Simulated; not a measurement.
# HgGe4C4H4, PBE: a self-consistent calculation at fixed positions

Program: an electronic-structure code (development build), plane waves with its own PAW datasets. The cell is a known structure type with other elements put in, then strained and with its atoms displaced. It was generated, and needn't be a real material.

## Input

Lengths are in Å, energies in eV and positions fractional. Keys for the starting density, mixing and convergence are left out.

```yaml
crystal:
  lattice:
    - [4.326985, 3.360347, 0.087656]
    - [4.438829, -3.502108, 0.051284]
    - [2.185566, -0.073141, -6.918605]
  atoms:
    - { symbol: Hg, position: [0.994812, 0.009579, 0.000238] }
    - { symbol: Ge, position: [0.79167, 0.218032, 0.756067] }
    - { symbol: Ge, position: [0.823019, 0.19314, 0.263054] }
    - { symbol: C, position: [0.370274, 0.419786, 0.588234] }
    - { symbol: C, position: [0.564867, 0.598761, 0.40648] }
    - { symbol: H, position: [0.229751, 0.530641, 0.662158] }
    - { symbol: H, position: [0.453777, 0.790392, 0.319959] }
    - { symbol: H, position: [0.294604, 0.283264, 0.515551] }
    - { symbol: H, position: [0.70542, 0.70831, 0.485183] }
    - { symbol: C, position: [0.550892, 0.208689, 0.764818] }
    - { symbol: C, position: [0.850447, 0.442226, 0.244627] }
    - { symbol: Ge, position: [0.397975, 0.019358, 0.905051] }
    - { symbol: Ge, position: [0.001641, 0.609212, 0.109788] }
kpoints:
  mp_grid: { grid: [4, 4, 3], shift: [0.0, 0.0, 0.0] }
magnetization:
  spin_polarized: false
scf:
  occupations: { method: fermi_dirac }
  lower_state_search: "off"
hamiltonian:
  pseudopotentials: { kind: paw }
  xc: pbe
basis:
  ecutwfc: 420
```

## Result

- Free energy: -32028.7382 eV per cell, -2463.7491 eV per atom (its zero depends on the PAW datasets)
- Energy extrapolated to zero smearing: -32028.7186 eV per cell
- Valence electrons: 96
- k-points at the start of the run: 26
- Spin: not polarised

Electrons near each atom are the smooth valence density's integral over a sphere (radii in Å: Hg 1.40, Ge 1.40, C 1.06, H 0.66). The spheres may overlap, only waves up to 11 Å⁻¹ are summed, and the values aren't ionic charges.

| Atom | Electrons |
|---|---|
| Hg 1 | 19.44 |
| Ge 2 | 14.77 |
| Ge 3 | 14.33 |
| C 4 | 4.07 |
| C 5 | 3.72 |
| H 6 | 0.98 |
| H 7 | 0.73 |
| H 8 | 0.74 |
| H 9 | 0.63 |
| C 10 | 5.80 |
| C 11 | 5.39 |
| Ge 12 | 14.11 |
| Ge 13 | 14.30 |

Long-wave Fourier components of the smooth valence density, as its integral over the cell times exp(-iG·r), in electrons:

| h k l | d, Å | Re | Im |
|---|---|---|---|
| 0 0 1 | 6.952 | 29.8 | -1.10 |
| 0 1 0 | 5.386 | 17.3 | -21.3 |
| 1 0 0 | 5.242 | 20.0 | 17.4 |
| 0 1 1 | 4.720 | 34.5 | 16.6 |
| 1 0 1 | 4.575 | 28.8 | -22.7 |
| 1 1 0 | 4.199 | 19.9 | -0.21 |
| 1 1 1 | 4.158 | -3.56 | 1.00 |
| 0 1 -1 | 3.910 | 11.9 | -9.60 |
| 1 0 -1 | 3.881 | 13.4 | 13.3 |
| 0 0 2 | 3.476 | -3.70 | 2.21 |
| 1 -1 0 | 3.430 | -16.3 | -1.16 |
| 0 1 2 | 3.216 | 16.8 | 40.9 |
| 1 1 -1 | 3.211 | 1.68 | -0.24 |
| 1 1 2 | 3.157 | 4.28 | 3.41 |

This state isn't known to be the ground state.
